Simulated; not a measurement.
# Ti2O2, PBE: a self-consistent calculation at fixed positions

Program: an electronic-structure code (development build), plane waves with its own PAW datasets. The cell is a known structure type with other elements put in, at an estimated volume. It was generated, and needn't be a real material.

## Input

Lengths are in Å, energies in eV and positions fractional. Keys for the starting density, mixing and convergence are left out.

```yaml
crystal:
  lattice:
    - [2.22755791, 2.22755791, 0.0]
    - [-2.22755791, 2.22755791, 0.0]
    - [0.0, 0.0, 4.45511582]
  atoms:
    - { symbol: Ti, position: [0.0, 0.0, 0.0], spin: 2.0 }
    - { symbol: Ti, position: [0.5, 0.5, 0.5], spin: 2.0 }
    - { symbol: O, position: [0.0, 0.0, 0.5] }
    - { symbol: O, position: [0.5, 0.5, 0.0] }
kpoints:
  mp_grid: { grid: [6, 6, 4], shift: [0.5, 0.5, 0.0] }
magnetization:
  spin_polarized: true
scf:
  occupations: { method: fermi_dirac }
hamiltonian:
  pseudopotentials: { kind: paw }
  xc: pbe
basis:
  ecutwfc: 420
```

## Result

- Free energy: -6138.0552 eV per cell, -1534.5138 eV per atom (its zero depends on the PAW datasets)
- Energy extrapolated to zero smearing: -6137.9980 eV per cell
- Valence electrons: 36
- k-points at the start of the run: 72 (the crystal's symmetry wasn't imposed)
- Spin: collinear
- Total spin moment of the cell: about 0.0 μB

Electrons near each atom are the smooth valence density's integral over a sphere (radii in Å: Ti 1.40, O 0.95). The spheres may overlap, only waves up to 11 Å⁻¹ are summed, and the values aren't ionic charges. The spin moments are the program's own, from other spheres that don't overlap.

| Atom | Electrons | Spin moment, μB |
|---|---|---|
| Ti 1 | 11.03 | -0.39 |
| Ti 2 | 11.03 | 0.39 |
| O 3 | 5.69 | -0.01 |
| O 4 | 5.69 | 0.01 |

Long-wave Fourier components of the smooth valence density, as its integral over the cell times exp(-iG·r), in electrons:

| h k l | d, Å | Re | Im |
|---|---|---|---|
| 0 1 1 | 2.572 | 4.92 | 0.00 |
| 0 1 -1 | 2.572 | 4.92 | 0.00 |
| 1 0 1 | 2.572 | 4.92 | 0.00 |
| 1 0 -1 | 2.572 | 4.92 | 0.00 |
| 0 0 2 | 2.228 | 17.9 | 0.00 |
| 1 1 0 | 2.228 | 17.9 | 0.00 |
| 1 -1 0 | 2.228 | 17.9 | 0.00 |
| 0 2 0 | 1.575 | 10.7 | 0.00 |
| 1 1 2 | 1.575 | 10.7 | 0.00 |
| 1 1 -2 | 1.575 | 10.7 | 0.00 |
| 1 -1 2 | 1.575 | 10.7 | 0.00 |
| 1 -1 -2 | 1.575 | 10.7 | 0.00 |
| 2 0 0 | 1.575 | 10.7 | 0.00 |
| 0 1 3 | 1.343 | 1.89 | 0.00 |

This state isn't known to be the ground state.
